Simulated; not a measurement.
# Tl8S16Pb4Hf4, r2SCAN: a self-consistent calculation at fixed positions

Program: an electronic-structure code (development build), plane waves with its own PAW datasets. The cell is a crystal's, with a point defect. It was generated, and needn't be a real material.

## Input

Lengths are in Å, energies in eV and positions fractional. Keys for the starting density, mixing and convergence are left out.

```yaml
crystal:
  lattice:
    - [0.01548, 8.295641, -0.069688]
    - [7.933283, -4.133264, -0.101524]
    - [4.769409, 0.115668, -12.812296]
  atoms:
    - { symbol: Tl, position: [0.593738, 0.516673, 0.391344] }
    - { symbol: S, position: [0.640579, 0.514105, 0.897042] }
    - { symbol: Tl, position: [0.135711, 0.500307, 0.37383] }
    - { symbol: Tl, position: [0.13019, 0.451545, 0.881655] }
    - { symbol: Tl, position: [0.399609, 0.515668, 0.09089] }
    - { symbol: Tl, position: [0.337913, 0.456853, 0.599307] }
    - { symbol: Tl, position: [0.880105, 0.474636, 0.153337] }
    - { symbol: Tl, position: [0.874488, 0.497576, 0.626718] }
    - { symbol: Pb, position: [0.658573, 0.977226, 0.400586] }
    - { symbol: Pb, position: [0.619238, 0.000402, 0.860598] }
    - { symbol: Pb, position: [0.385679, 0.027452, 0.111027] }
    - { symbol: Pb, position: [0.343459, 0.989694, 0.621754] }
    - { symbol: Hf, position: [0.136382, 0.016568, 0.373233] }
    - { symbol: Hf, position: [0.108213, 0.96398, 0.892259] }
    - { symbol: Hf, position: [0.933358, 0.013642, 0.141495] }
    - { symbol: Hf, position: [0.901, 0.019097, 0.631011] }
    - { symbol: Tl, position: [0.18911, 0.219012, 0.496261] }
    - { symbol: S, position: [0.220831, 0.170257, 0.014007] }
    - { symbol: S, position: [0.99379, 0.754608, 0.245205] }
    - { symbol: S, position: [0.002797, 0.821731, 0.771591] }
    - { symbol: S, position: [0.799015, 0.798119, 0.986427] }
    - { symbol: S, position: [0.796851, 0.827386, 0.509221] }
    - { symbol: S, position: [0.999135, 0.208419, 0.248591] }
    - { symbol: S, position: [0.987514, 0.189004, 0.732205] }
    - { symbol: S, position: [0.43572, 0.262753, 0.246228] }
    - { symbol: S, position: [0.429251, 0.172844, 0.810632] }
    - { symbol: S, position: [0.192852, 0.79608, 0.470585] }
    - { symbol: S, position: [0.228328, 0.7862, 0.9833] }
    - { symbol: S, position: [0.550098, 0.781234, 0.22249] }
    - { symbol: S, position: [0.563232, 0.765728, 0.725818] }
    - { symbol: S, position: [0.800324, 0.226472, 0.020628] }
    - { symbol: S, position: [0.772485, 0.230335, 0.500876] }
kpoints:
  mp_grid: { grid: [3, 3, 2], shift: [0.5, 0.0, 0.0] }
magnetization:
  spin_polarized: false
scf:
  occupations: { method: gaussian, width: 0.0275 }
  lower_state_search: "off"
hamiltonian:
  pseudopotentials: { kind: paw }
  xc: r2scan
total_charge: 2
basis:
  ecutwfc: 500
```

## Result

- Free energy: -216810.2676 eV per cell, -6775.3209 eV per atom (its zero depends on the PAW datasets)
- Energy extrapolated to zero smearing: -216810.2644 eV per cell
- Valence electrons: 358
- k-points at the start of the run: 10
- Spin: not polarised

Electrons near each atom are the smooth valence density's integral over a sphere (radii in Å: Tl 1.40, S 1.32, Pb 1.40, Hf 1.40). The spheres may overlap, only waves up to 11 Å⁻¹ are summed, and the values aren't ionic charges.

| Atom | Electrons |
|---|---|
| Tl 1 | 11.15 |
| S 2 | 4.79 |
| Tl 3 | 11.19 |
| Tl 4 | 11.15 |
| Tl 5 | 11.17 |
| Tl 6 | 11.21 |
| Tl 7 | 11.15 |
| Tl 8 | 11.13 |
| Pb 9 | 11.99 |
| Pb 10 | 11.82 |
| Pb 11 | 11.89 |
| Pb 12 | 11.81 |
| Hf 13 | 23.96 |
| Hf 14 | 24.24 |
| Hf 15 | 23.75 |
| Hf 16 | 24.15 |
| Tl 17 | 11.66 |
| S 18 | 5.52 |
| S 19 | 5.22 |
| S 20 | 5.41 |
| S 21 | 5.29 |
| S 22 | 5.47 |
| S 23 | 5.38 |
| S 24 | 5.49 |
| S 25 | 5.26 |
| S 26 | 5.31 |
| S 27 | 5.44 |
| S 28 | 5.39 |
| S 29 | 5.15 |
| S 30 | 5.06 |
| S 31 | 5.17 |
| S 32 | 5.22 |

Long-wave Fourier components of the smooth valence density, as its integral over the cell times exp(-iG·r), in electrons:

| h k l | d, Å | Re | Im |
|---|---|---|---|
| 0 0 1 | 12.727 | -10.6 | -7.45 |
| 0 1 1 | 7.737 | 0.74 | 19.2 |
| 0 1 0 | 7.394 | 81.4 | -13.2 |
| 1 -1 0 | 7.242 | 59.3 | 4.11 |
| 1 0 0 | 7.227 | 61.9 | -21.8 |
| 1 0 1 | 6.880 | -4.62 | -0.74 |
| 1 -1 -1 | 6.792 | -6.54 | -2.65 |
| 0 0 2 | 6.364 | 17.8 | -3.41 |
| 0 1 2 | 6.033 | -14.8 | -0.59 |
| 1 -1 1 | 5.893 | -14.1 | -20.2 |
| 1 0 -1 | 5.821 | 0.57 | -1.72 |
| 0 1 -1 | 5.571 | 7.91 | -0.16 |
| 1 0 2 | 5.311 | 26.7 | -21.5 |
| 1 -1 -2 | 5.224 | -19.0 | 2.77 |

This state isn't known to be the ground state.
